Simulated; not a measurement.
# Sn4Ca8, a composed functional: a self-consistent calculation at fixed positions

Program: an electronic-structure code (development build), plane waves with its own PAW datasets. The cell is a known structure type with other elements put in, at an estimated volume, with no exact symmetry. It was generated, and needn't be a real material.

## Input

Lengths are in Å, energies in eV and positions fractional. Keys for the starting density, mixing and convergence are left out.

```yaml
crystal:
  lattice:
    - [8.19318392, -0.06756284, -0.00859163]
    - [-0.04146419, 4.95242688, -0.02242359]
    - [-0.00988068, -0.04202159, 9.24542451]
  atoms:
    - { symbol: Sn, position: [0.258688, 0.269168, 0.390505] }
    - { symbol: Sn, position: [0.233343, 0.753528, 0.888044] }
    - { symbol: Sn, position: [0.763657, 0.235005, 0.118414] }
    - { symbol: Sn, position: [0.734453, 0.746401, 0.615674] }
    - { symbol: Ca, position: [0.154112, 0.231955, 0.068273] }
    - { symbol: Ca, position: [0.350452, 0.757028, 0.572793] }
    - { symbol: Ca, position: [0.648638, 0.247139, 0.427256] }
    - { symbol: Ca, position: [0.853292, 0.728018, 0.923987] }
    - { symbol: Ca, position: [0.009217, 0.269674, 0.681544] }
    - { symbol: Ca, position: [0.485368, 0.761639, 0.184153] }
    - { symbol: Ca, position: [0.51966, 0.250508, 0.819541] }
    - { symbol: Ca, position: [0.980742, 0.759318, 0.318508] }
kpoints:
  mp_grid: { grid: [3, 4, 2], shift: [0.0, 0.5, 0.0] }
magnetization:
  spin_polarized: false
scf:
  occupations: { method: fermi_dirac }
  lower_state_search: "off"
hamiltonian:
  pseudopotentials: { kind: paw }
  xc:
    exchange: { pbe: { weight: 1.0, kappa: 0.966, mu: 0.1945 } }
    correlation: lyp
basis:
  ecutwfc: 420
```

## Result

- Free energy: -38513.0576 eV per cell, -3209.4215 eV per atom (its zero depends on the PAW datasets)
- Energy extrapolated to zero smearing: -38513.0476 eV per cell
- Valence electrons: 136
- k-points at the start of the run: 12
- Spin: not polarised

Electrons near each atom are the smooth valence density's integral over a sphere (radii in Å: Sn 1.40, Ca 1.40). The spheres may overlap, only waves up to 11 Å⁻¹ are summed, and the values aren't ionic charges.

| Atom | Electrons |
|---|---|
| Sn 1 | 12.40 |
| Sn 2 | 12.42 |
| Sn 3 | 12.41 |
| Sn 4 | 12.42 |
| Ca 5 | 8.50 |
| Ca 6 | 8.50 |
| Ca 7 | 8.51 |
| Ca 8 | 8.51 |
| Ca 9 | 8.37 |
| Ca 10 | 8.37 |
| Ca 11 | 8.36 |
| Ca 12 | 8.36 |

Long-wave Fourier components of the smooth valence density, as its integral over the cell times exp(-iG·r), in electrons:

| h k l | d, Å | Re | Im |
|---|---|---|---|
| 0 0 1 | 9.245 | -0.34 | 0.30 |
| 1 0 0 | 8.192 | 0.40 | 0.54 |
| 1 0 -1 | 6.138 | 7.09 | -0.65 |
| 1 0 1 | 6.125 | 7.13 | -0.12 |
| 0 1 0 | 4.952 | 0.03 | 0.13 |
| 0 0 2 | 4.623 | 4.97 | 0.43 |
| 0 1 -1 | 4.382 | 16.6 | 2.47 |
| 0 1 1 | 4.349 | -12.6 | -2.08 |
| 1 -1 0 | 4.269 | -1.43 | 0.21 |
| 1 1 0 | 4.207 | -0.86 | 0.29 |
| 2 0 0 | 4.096 | -22.3 | -0.67 |
| 1 0 -2 | 4.030 | -20.8 | -3.41 |
| 1 0 2 | 4.022 | 21.0 | -1.74 |
| 1 -1 1 | 3.886 | -9.52 | -3.12 |

This state isn't known to be the ground state.
